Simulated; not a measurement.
# Si2Zn2Ca2, a composed functional: a self-consistent calculation at fixed positions

Program: an electronic-structure code (development build), plane waves with its own PAW datasets. The cell is a known structure type with other elements put in, then strained and with its atoms displaced. It was generated, and needn't be a real material.

## Input

Lengths are in Å, energies in eV and positions fractional. Keys for the starting density, mixing and convergence are left out.

```yaml
crystal:
  lattice:
    - [4.186826, 0.007377, -0.073337]
    - [0.007377, 4.282889, -0.032884]
    - [-0.125278, -0.056175, 7.025475]
  atoms:
    - { symbol: Si, position: [0.245627, 0.252861, 0.71714] }
    - { symbol: Si, position: [0.746784, 0.749879, 0.280827] }
    - { symbol: Zn, position: [0.743482, 0.252368, 0.499128] }
    - { symbol: Zn, position: [0.241222, 0.748645, 0.499386] }
    - { symbol: Ca, position: [0.252193, 0.255688, 0.15566] }
    - { symbol: Ca, position: [0.749217, 0.744763, 0.840114] }
kpoints:
  mp_grid: { grid: [4, 4, 3], shift: [0.0, 0.0, 0.0] }
magnetization:
  spin_polarized: false
scf:
  occupations: { method: tetrahedron }
  lower_state_search: "off"
hamiltonian:
  pseudopotentials: { kind: paw }
  xc:
    exchange: { pbe: { weight: 1.0, kappa: 0.831, mu: 0.2416 } }
    correlation: { pbe: { weight: 1.0, beta: 0.0386 } }
basis:
  ecutwfc: 420
```

## Result

- Free energy: -11617.3111 eV per cell, -1936.2185 eV per atom (its zero depends on the PAW datasets)
- Valence electrons: 52
- k-points at the start of the run: 26
- Spin: not polarised

Electrons near each atom are the smooth valence density's integral over a sphere (radii in Å: Si 1.40, Zn 1.40, Ca 1.40). The spheres may overlap, only waves up to 11 Å⁻¹ are summed, and the values aren't ionic charges.

| Atom | Electrons |
|---|---|
| Si 1 | 3.35 |
| Si 2 | 3.34 |
| Zn 3 | 11.34 |
| Zn 4 | 11.34 |
| Ca 5 | 8.48 |
| Ca 6 | 8.48 |

Long-wave Fourier components of the smooth valence density, as the integral over the cell of the density times exp(-iG·r), in electrons:

| h k l | d, Å | Re | Im |
|---|---|---|---|
| 0 0 1 | 7.022 | -14.0 | 0.01 |
| 0 1 0 | 4.282 | -0.78 | 0.00 |
| 0 1 -1 | 3.682 | 7.33 | -0.10 |
| 1 0 -1 | 3.652 | 7.11 | -0.27 |
| 0 1 1 | 3.631 | -7.38 | -0.14 |
| 1 0 1 | 3.540 | -7.53 | 0.00 |
| 0 0 2 | 3.511 | 9.95 | 0.00 |
| 1 1 0 | 2.998 | 3.45 | 0.79 |
| 1 -1 0 | 2.989 | -3.47 | -0.83 |
| 1 1 -1 | 2.794 | -22.1 | -0.53 |
| 1 -1 -1 | 2.764 | 21.4 | 0.66 |
| 1 0 -2 | 2.738 | 10.2 | -0.28 |
| 0 1 -2 | 2.736 | 9.99 | -0.28 |
| 1 -1 1 | 2.736 | 21.6 | 0.95 |

This state isn't known to be the ground state.
